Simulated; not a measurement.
# Cd4Co6Br2, r2SCAN: a self-consistent calculation at fixed positions

Program: an electronic-structure code (development build), plane waves with its own PAW datasets. The cell is a known structure type with other elements put in, at an estimated volume. It was generated, and needn't be a real material.

## Input

Lengths are in Å, energies in eV and positions fractional. Keys for the starting density, mixing and convergence are left out.

```yaml
crystal:
  lattice:
    - [3.799997, 4.321618, 0.0]
    - [3.799997, -4.321618, 0.0]
    - [1.323963, 0.0, -7.040553]
  atoms:
    - { symbol: Cd, position: [0.3895, 0.1007, 0.71] }
    - { symbol: Cd, position: [0.8993, 0.6105, 0.79] }
    - { symbol: Cd, position: [0.6105, 0.8993, 0.29] }
    - { symbol: Cd, position: [0.1007, 0.3895, 0.21] }
    - { symbol: Co, position: [0.1715, 0.0771, 0.0307] }
    - { symbol: Co, position: [0.9229, 0.8285, 0.4693] }
    - { symbol: Co, position: [0.8285, 0.9229, 0.9693] }
    - { symbol: Co, position: [0.0771, 0.1715, 0.5307] }
    - { symbol: Co, position: [0.7905, 0.2095, 0.75] }
    - { symbol: Co, position: [0.2095, 0.7905, 0.25] }
    - { symbol: Br, position: [0.3736, 0.6264, 0.75] }
    - { symbol: Br, position: [0.6264, 0.3736, 0.25] }
kpoints:
  mp_grid: { grid: [3, 3, 3], shift: [0.0, 0.0, 0.0] }
magnetization:
  spin_polarized: false
scf:
  occupations: { method: fermi_dirac }
  lower_state_search: "off"
hamiltonian:
  pseudopotentials: { kind: paw }
  xc: r2scan
basis:
  ecutwfc: 500
```

## Result

- Free energy: -69433.5618 eV per cell, -5786.1302 eV per atom (its zero depends on the PAW datasets)
- Energy extrapolated to zero smearing: -69433.2847 eV per cell
- Valence electrons: 196
- k-points at the start of the run: 10
- Spin: not polarised

Electrons near each atom are the smooth valence density's integral over a sphere (radii in Å: Cd 1.40, Co 1.39, Br 1.40). The spheres may overlap, only waves up to 11 Å⁻¹ are summed, and the values aren't ionic charges.

| Atom | Electrons |
|---|---|
| Cd 1 | 18.95 |
| Cd 2 | 18.95 |
| Cd 3 | 18.95 |
| Cd 4 | 18.95 |
| Co 5 | 16.78 |
| Co 6 | 16.78 |
| Co 7 | 16.78 |
| Co 8 | 16.78 |
| Co 9 | 16.83 |
| Co 10 | 16.83 |
| Br 11 | 6.09 |
| Br 12 | 6.09 |

Long-wave Fourier components of the smooth valence density, as its integral over the cell times exp(-iG·r), in electrons:

| h k l | d, Å | Re | Im |
|---|---|---|---|
| 0 1 0 | 5.651 | 43.6 | 0.00 |
| 1 0 0 | 5.651 | 43.6 | 0.00 |
| 0 1 1 | 4.743 | 21.6 | 0.00 |
| 1 0 1 | 4.743 | -21.6 | 0.00 |
| 1 -1 0 | 4.322 | 7.05 | 0.00 |
| 0 1 -1 | 4.134 | -23.2 | 0.00 |
| 1 0 -1 | 4.134 | 23.2 | 0.00 |
| 1 1 0 | 3.735 | -24.4 | 0.00 |
| 1 -1 1 | 3.683 | 29.8 | 0.00 |
| 1 -1 -1 | 3.683 | -29.8 | 0.00 |
| 0 0 2 | 3.520 | -36.3 | 0.00 |
| 0 1 2 | 3.195 | -0.17 | 0.00 |
| 1 0 2 | 3.195 | -0.17 | 0.00 |
| 1 1 2 | 2.837 | -3.62 | 0.00 |

This state isn't known to be the ground state.
